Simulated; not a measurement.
# As4Nd2Ni4, PBE: a self-consistent calculation at fixed positions

Program: an electronic-structure code (development build), plane waves with its own PAW datasets. The cell is strained, with displaced atoms. It was generated, and needn't be a real material.

## Input

Lengths are in Å, energies in eV and positions fractional. Keys for the starting density, mixing and convergence are left out.

```yaml
crystal:
  lattice:
    - [4.04052, 0.023934, -0.033216]
    - [0.023934, 4.155777, 0.054393]
    - [-0.080926, 0.132522, 10.008865]
  atoms:
    - { symbol: As, position: [0.729386, 0.27096, 0.509478] }
    - { symbol: As, position: [0.220023, 0.737187, 0.50723] }
    - { symbol: As, position: [0.25762, 0.259314, 0.886887] }
    - { symbol: As, position: [0.766931, 0.744615, 0.12777] }
    - { symbol: Nd, position: [0.258152, 0.281199, 0.247909] }
    - { symbol: Nd, position: [0.767812, 0.713826, 0.74869] }
    - { symbol: Ni, position: [0.779935, 0.250416, 0.007677] }
    - { symbol: Ni, position: [0.271377, 0.742646, 0.994082] }
    - { symbol: Ni, position: [0.232398, 0.267005, 0.631762] }
    - { symbol: Ni, position: [0.747019, 0.77066, 0.389727] }
kpoints:
  mp_grid: { grid: [5, 4, 2], shift: [0.0, 0.5, 0.0] }
magnetization:
  spin_polarized: false
scf:
  occupations: { method: fermi_dirac }
  lower_state_search: "off"
hamiltonian:
  pseudopotentials: { kind: paw }
  xc: pbe
basis:
  ecutwfc: 420
```

## Result

- Free energy: -57449.7815 eV per cell, -5744.9782 eV per atom (its zero depends on the PAW datasets)
- Energy extrapolated to zero smearing: -57449.1429 eV per cell
- Valence electrons: 160
- k-points at the start of the run: 20
- Spin: not polarised

Electrons near each atom are the smooth valence density's integral over a sphere (radii in Å: As 1.40, Nd 1.40, Ni 1.38). The spheres may overlap, only waves up to 11 Å⁻¹ are summed, and the values aren't ionic charges.

| Atom | Electrons |
|---|---|
| As 1 | 14.35 |
| As 2 | 14.42 |
| As 3 | 14.42 |
| As 4 | 14.33 |
| Nd 5 | 11.56 |
| Nd 6 | 11.58 |
| Ni 7 | 17.89 |
| Ni 8 | 17.86 |
| Ni 9 | 18.04 |
| Ni 10 | 18.00 |

Long-wave Fourier components of the smooth valence density, as its integral over the cell times exp(-iG·r), in electrons:

| h k l | d, Å | Re | Im |
|---|---|---|---|
| 0 0 1 | 10.005 | 1.93 | 2.07 |
| 0 0 2 | 5.003 | 39.9 | -3.83 |
| 0 1 0 | 4.154 | -7.91 | -0.02 |
| 1 0 0 | 4.040 | 4.15 | -0.02 |
| 0 1 1 | 3.873 | 19.2 | -5.39 |
| 0 1 -1 | 3.801 | -18.2 | 0.67 |
| 1 0 -1 | 3.768 | -21.0 | -3.97 |
| 1 0 1 | 3.725 | 20.3 | -1.29 |
| 0 0 3 | 3.335 | 11.6 | 1.05 |
| 0 1 2 | 3.239 | -9.05 | 5.31 |
| 1 0 -2 | 3.169 | 5.02 | 5.64 |
| 0 1 -2 | 3.155 | 10.1 | -1.32 |
| 1 0 2 | 3.118 | -3.83 | -2.00 |
| 1 1 0 | 2.914 | -12.7 | 2.90 |

This state isn't known to be the ground state.
